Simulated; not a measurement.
# I2, PBEsol: a self-consistent calculation at fixed positions

Program: an electronic-structure code (development build), plane waves with its own PAW datasets. The system is an isolated atom, molecule or cluster in a periodic box.

## Input

Lengths are in Å, energies in eV and positions fractional. Keys for the starting density, mixing and convergence are left out.

```yaml
crystal:
  lattice:
    - [10.850079, 0.0, 0.0]
    - [0.0, 13.5439, 0.0]
    - [0.0, 0.0, 10.40429]
  atoms:
    - { symbol: I, position: [0.218087, 0.071144, 0.01838] }
    - { symbol: I, position: [0.393752, 0.841274, 0.979217] }
kpoints:
  mp_grid: { grid: [1, 1, 1], shift: [0.0, 0.0, 0.0] }
magnetization:
  spin_polarized: false
scf:
  occupations: { method: fermi_dirac }
  lower_state_search: "off"
hamiltonian:
  pseudopotentials: { kind: paw }
  xc: pbesol
basis:
  ecutwfc: 420
```

## Result

- Free energy: -14862.3351 eV per cell, -7431.1675 eV per atom (its zero depends on the PAW datasets)
- Energy extrapolated to zero smearing: -14862.1900 eV per cell
- Valence electrons: 34
- k-points at the start of the run: 1
- Spin: not polarised

Electrons near each atom are the smooth valence density's integral over a sphere (radii in Å: I 1.40). The spheres may overlap, only waves up to 11 Å⁻¹ are summed, and the values aren't ionic charges.

| Atom | Electrons |
|---|---|
| I 1 | 14.87 |
| I 2 | 14.87 |

Long-wave Fourier components of the smooth valence density, as its integral over the cell times exp(-iG·r), in electrons:

| h k l | d, Å | Re | Im |
|---|---|---|---|
| 0 1 0 | 13.544 | 23.8 | 6.73 |
| 1 0 0 | 10.850 | -9.50 | -25.9 |
| 0 0 1 | 10.404 | 32.0 | 0.24 |
| 1 1 0 | 8.468 | -2.35 | -30.8 |
| 1 -1 0 | 8.468 | -5.45 | -7.53 |
| 0 1 1 | 8.251 | 20.0 | 5.80 |
| 0 1 -1 | 8.251 | 24.9 | 6.83 |
| 1 0 1 | 7.510 | -9.42 | -26.3 |
| 1 0 -1 | 7.510 | -8.44 | -22.5 |
| 0 2 0 | 6.772 | 3.31 | 2.03 |
| 1 1 1 | 6.568 | -1.96 | -28.5 |
| 1 1 -1 | 6.568 | -2.49 | -29.7 |
| 1 -1 1 | 6.568 | -7.11 | -9.98 |
| 1 -1 -1 | 6.568 | -3.11 | -4.24 |

This state isn't known to be the ground state.
